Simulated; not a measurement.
# YbSb, PBE: a self-consistent calculation at fixed positions

Program: an electronic-structure code (development build), plane waves with its own PAW datasets. The cell matches entry 9008773 of the Crystallography Open Database, at 1.042 times its volume per atom.

## Input

Lengths are in Å, energies in eV and positions fractional. Keys for the starting density, mixing and convergence are left out.

```yaml
crystal:
  lattice:
    - [0.0, 3.001599, 3.001599]
    - [3.001599, 0.0, 3.001599]
    - [3.001599, 3.001599, 0.0]
  atoms:
    - { symbol: Yb, position: [0.0, 0.0, 0.0] }
    - { symbol: Sb, position: [0.5, 0.5, 0.5] }
kpoints:
  mp_grid: { grid: [5, 5, 5], shift: [0.0, 0.0, 0.0] }
magnetization:
  spin_polarized: false
scf:
  occupations: { method: fermi_dirac }
  lower_state_search: "off"
hamiltonian:
  pseudopotentials: { kind: paw }
  xc: pbe
basis:
  ecutwfc: 420
```

## Result

- Free energy: -20281.1379 eV per cell, -10140.5689 eV per atom (its zero depends on the PAW datasets)
- Energy extrapolated to zero smearing: -20281.0766 eV per cell
- Valence electrons: 39
- k-points at the start of the run: 10
- Spin: not polarised

Electrons near each atom are the smooth valence density's integral over a sphere (radii in Å: Yb 1.40, Sb 1.40). The spheres may overlap, only waves up to 11 Å⁻¹ are summed, and the values aren't ionic charges.

| Atom | Electrons |
|---|---|
| Yb 1 | 22.10 |
| Sb 2 | 13.34 |

Long-wave Fourier components of the smooth valence density, as its integral over the cell times exp(-iG·r), in electrons:

| h k l | d, Å | Re | Im |
|---|---|---|---|
| 0 1 0 | 3.466 | 7.75 | 0.00 |
| 1 0 0 | 3.466 | 7.75 | 0.00 |
| 1 1 1 | 3.466 | 7.75 | 0.00 |
| 0 0 1 | 3.466 | 7.75 | 0.00 |
| 0 1 1 | 3.002 | 25.3 | 0.00 |
| 1 0 1 | 3.002 | 25.3 | 0.00 |
| 1 1 0 | 3.002 | 25.3 | 0.00 |
| 1 2 1 | 2.123 | 18.9 | 0.00 |
| 2 1 1 | 2.123 | 18.9 | 0.00 |
| 0 1 -1 | 2.123 | 18.9 | 0.00 |
| 1 0 -1 | 2.123 | 18.9 | 0.00 |
| 1 1 2 | 2.123 | 18.9 | 0.00 |
| 1 -1 0 | 2.123 | 18.9 | 0.00 |
| 0 2 1 | 1.810 | 5.50 | 0.00 |

This state isn't known to be the ground state.
